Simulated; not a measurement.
# Na2Pb2F6, PBE: a self-consistent calculation at fixed positions

Program: an electronic-structure code (development build), plane waves with its own PAW datasets. The cell is a slab in vacuum. It was generated, and needn't be a real material.

## Input

Lengths are in Å, energies in eV and positions fractional. Keys for the starting density, mixing and convergence are left out.

```yaml
crystal:
  lattice:
    - [6.141007, 0.0, 0.0]
    - [2.908863, -5.448872, 0.0]
    - [0.0, 0.0, 21.67965106]
  atoms:
    - { symbol: Na, position: [0.361254, 0.319172, 0.4702583] }
    - { symbol: Na, position: [0.022866, 0.995739, 0.58146889] }
    - { symbol: Pb, position: [0.008412, 0.965766, 0.39207273] }
    - { symbol: Pb, position: [0.70711, 0.65797, 0.52066025] }
    - { symbol: F, position: [0.614744, 0.956814, 0.60792727] }
    - { symbol: F, position: [0.807711, 0.883069, 0.47633362] }
    - { symbol: F, position: [0.013543, 0.518837, 0.58126948] }
    - { symbol: F, position: [0.587002, 0.453456, 0.6042078] }
    - { symbol: F, position: [0.845207, 0.405913, 0.45808369] }
    - { symbol: F, position: [0.31099, 0.893458, 0.48546029] }
kpoints:
  mp_grid: { grid: [4, 4, 1], shift: [0.0, 0.0, 0.0] }
magnetization:
  spin_polarized: false
scf:
  occupations: { method: gaussian, width: 0.0294 }
  lower_state_search: "off"
hamiltonian:
  pseudopotentials: { kind: paw }
  xc: pbe
efield:
  axis: 3
  dipole_correction: true
basis:
  ecutwfc: 420
```

## Result

- Free energy: -31634.8112 eV per cell, -3163.4811 eV per atom (its zero depends on the PAW datasets)
- Energy extrapolated to zero smearing: -31634.8112 eV per cell
- Valence electrons: 88
- k-points at the start of the run: 10
- Spin: not polarised

Electrons near each atom are the smooth valence density's integral over a sphere (radii in Å: Na 1.40, Pb 1.40, F 0.96). The spheres may overlap, only waves up to 11 Å⁻¹ are summed, and the values aren't ionic charges.

| Atom | Electrons |
|---|---|
| Na 1 | 8.07 |
| Na 2 | 8.06 |
| Pb 3 | 11.78 |
| Pb 4 | 12.23 |
| F 5 | 6.54 |
| F 6 | 6.73 |
| F 7 | 6.64 |
| F 8 | 6.54 |
| F 9 | 6.73 |
| F 10 | 6.64 |

Long-wave Fourier components of the smooth valence density, as its integral over the cell times exp(-iG·r), in electrons:

| h k l | d, Å | Re | Im |
|---|---|---|---|
| 0 0 1 | 21.680 | -78.5 | 4.64 |
| 0 0 2 | 10.840 | 54.0 | -7.58 |
| 0 0 3 | 7.227 | -24.8 | 7.22 |
| 0 1 0 | 5.449 | 7.19 | 10.2 |
| 0 0 4 | 5.420 | 1.46 | -2.69 |
| 1 0 0 | 5.417 | 10.1 | 15.7 |
| 0 1 1 | 5.285 | -6.16 | -15.4 |
| 0 1 -1 | 5.285 | -3.44 | -3.60 |
| 1 1 0 | 5.282 | 1.40 | -4.45 |
| 1 0 1 | 5.256 | -13.2 | -21.0 |
| 1 0 -1 | 5.256 | -2.98 | -6.93 |
| 1 1 1 | 5.132 | 2.00 | -1.12 |
| 1 1 -1 | 5.132 | -0.01 | 11.1 |
| 0 1 2 | 4.868 | 2.07 | 16.7 |

This state isn't known to be the ground state.
